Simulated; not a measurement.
# PdCoO2, r2SCAN +U: a self-consistent calculation at fixed positions

Program: an electronic-structure code (development build), plane waves with its own PAW datasets. The cell is strained, with displaced atoms. It was generated, and needn't be a real material.

## Input

Lengths are in Å, energies in eV and positions fractional. Keys for the starting density, mixing and convergence are left out.

```yaml
crystal:
  lattice:
    - [1.46925, 2.422478, -0.048666]
    - [-1.390585, 2.377061, 0.011178]
    - [-0.151589, -1.645188, 6.025909]
  atoms:
    - { symbol: Pd, position: [0.006505, 0.079173, 0.008821] }
    - { symbol: Co, position: [0.474757, 0.500813, 0.488366] }
    - { symbol: O, position: [0.07358, 0.113985, 0.328034] }
    - { symbol: O, position: [0.915289, 0.921034, 0.67808] }
kpoints:
  mp_grid: { grid: [7, 7, 3], shift: [0.5, 0.0, 0.5] }
magnetization:
  spin_polarized: true
scf:
  occupations: { method: fermi_dirac }
hamiltonian:
  pseudopotentials: { kind: paw }
  xc: r2scan
  hubbard:
    projectors: all-electron-ortho-atomic
    sites: [{ species: Co, l: d, u_eff: 2.17 }]
basis:
  ecutwfc: 500
```

## Result

- Free energy: -13251.9982 eV per cell, -3312.9996 eV per atom (its zero depends on the PAW datasets)
- Energy extrapolated to zero smearing: -13251.9930 eV per cell
- Valence electrons: 47
- k-points at the start of the run: 74
- Spin: collinear, with every site's spin moment under 0.01 μB

Electrons near each atom are the smooth valence density's integral over a sphere (radii in Å: Pd 1.40, Co 1.39, O 0.95). The spheres may overlap, only waves up to 11 Å⁻¹ are summed, and the values aren't ionic charges.

| Atom | Electrons |
|---|---|
| Pd 1 | 17.52 |
| Co 2 | 17.68 |
| O 3 | 5.82 |
| O 4 | 5.73 |

Eigenvalues of the Hubbard occupation matrices (spin up; spin down):

- Co 2 3d: 0.32 0.35 0.99 0.99 0.99; 0.33 0.35 0.99 0.99 0.99

Long-wave Fourier components of the smooth valence density, as its integral over the cell times exp(-iG·r), in electrons:

| h k l | d, Å | Re | Im |
|---|---|---|---|
| 0 0 1 | 6.009 | -4.57 | -1.88 |
| 0 0 2 | 3.005 | 18.7 | 0.69 |
| 1 0 0 | 2.452 | 5.20 | -1.93 |
| 1 0 -1 | 2.427 | 20.6 | 1.10 |
| 0 1 0 | 2.408 | 3.33 | -5.10 |
| 1 1 -1 | 2.382 | 1.67 | -5.40 |
| 0 1 -1 | 2.322 | 19.8 | -4.76 |
| 1 1 0 | 2.310 | 21.4 | -3.19 |
| 0 1 1 | 2.158 | 11.4 | -2.87 |
| 1 0 1 | 2.140 | 12.5 | 1.46 |
| 1 1 -2 | 2.130 | 11.0 | -3.04 |
| 1 0 -2 | 2.092 | -7.76 | 0.02 |
| 0 0 3 | 2.003 | 4.15 | -3.73 |
| 0 1 -2 | 1.984 | -8.15 | -0.94 |

This state isn't known to be the ground state.
